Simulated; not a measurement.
# N5As3, r2SCAN: a self-consistent calculation at fixed positions

Program: an electronic-structure code (development build), plane waves with its own PAW datasets. The cell is a known structure type with other elements put in, then strained and with its atoms displaced. It was generated, and needn't be a real material.

## Input

Lengths are in Å, energies in eV and positions fractional. Keys for the starting density, mixing and convergence are left out.

```yaml
crystal:
  lattice:
    - [-0.011809, 2.639256, -0.08389]
    - [0.01511, -0.141264, 4.307019]
    - [6.717052, 1.361175, -2.173354]
  atoms:
    - { symbol: "N", position: [0.143419, 0.98772, 0.774918] }
    - { symbol: "N", position: [0.945484, 0.190647, 0.203234] }
    - { symbol: "N", position: [0.484821, 0.519991, 0.009699] }
    - { symbol: As, position: [0.664424, 0.762247, 0.641312] }
    - { symbol: As, position: [0.28696, 0.125712, 0.373615] }
    - { symbol: As, position: [0.002872, 0.312014, 0.012325] }
    - { symbol: "N", position: [0.775742, 0.938753, 0.442116] }
    - { symbol: "N", position: [0.247812, 0.479761, 0.527962] }
kpoints:
  mp_grid: { grid: [7, 5, 3], shift: [0.5, 0.5, 0.0] }
magnetization:
  spin_polarized: false
scf:
  occupations: { method: fermi_dirac }
  lower_state_search: "off"
hamiltonian:
  pseudopotentials: { kind: paw }
  xc: r2scan
basis:
  ecutwfc: 500
```

## Result

- Free energy: -16506.7586 eV per cell, -2063.3448 eV per atom (its zero depends on the PAW datasets)
- Energy extrapolated to zero smearing: -16506.7586 eV per cell
- Valence electrons: 70
- k-points at the start of the run: 53
- Spin: not polarised

Electrons near each atom are the smooth valence density's integral over a sphere (radii in Å: N 1.02, As 1.40). The spheres may overlap, only waves up to 11 Å⁻¹ are summed, and the values aren't ionic charges.

| Atom | Electrons |
|---|---|
| N 1 | 5.48 |
| N 2 | 5.62 |
| N 3 | 5.72 |
| As 4 | 16.70 |
| As 5 | 17.40 |
| As 6 | 17.48 |
| N 7 | 5.70 |
| N 8 | 5.70 |

Long-wave Fourier components of the smooth valence density, as its integral over the cell times exp(-iG·r), in electrons:

| h k l | d, Å | Re | Im |
|---|---|---|---|
| 0 0 1 | 6.730 | -6.69 | -1.24 |
| 0 1 0 | 4.104 | 5.79 | -9.36 |
| 0 1 -1 | 4.089 | 5.69 | -9.64 |
| 0 0 2 | 3.365 | 11.5 | -1.63 |
| 0 1 1 | 3.115 | -28.0 | -15.3 |
| 0 1 -2 | 3.095 | -25.5 | -18.6 |
| 1 0 0 | 2.590 | 4.65 | -2.91 |
| 1 0 1 | 2.582 | 3.67 | -2.76 |
| 1 -1 1 | 2.314 | -11.6 | 8.72 |
| 0 1 2 | 2.288 | 0.32 | 2.40 |
| 1 0 -1 | 2.281 | 16.5 | 4.10 |
| 0 1 -3 | 2.275 | 4.75 | 5.51 |
| 1 0 2 | 2.264 | 15.8 | -0.35 |
| 0 0 3 | 2.243 | 16.6 | -5.79 |

This state isn't known to be the ground state.
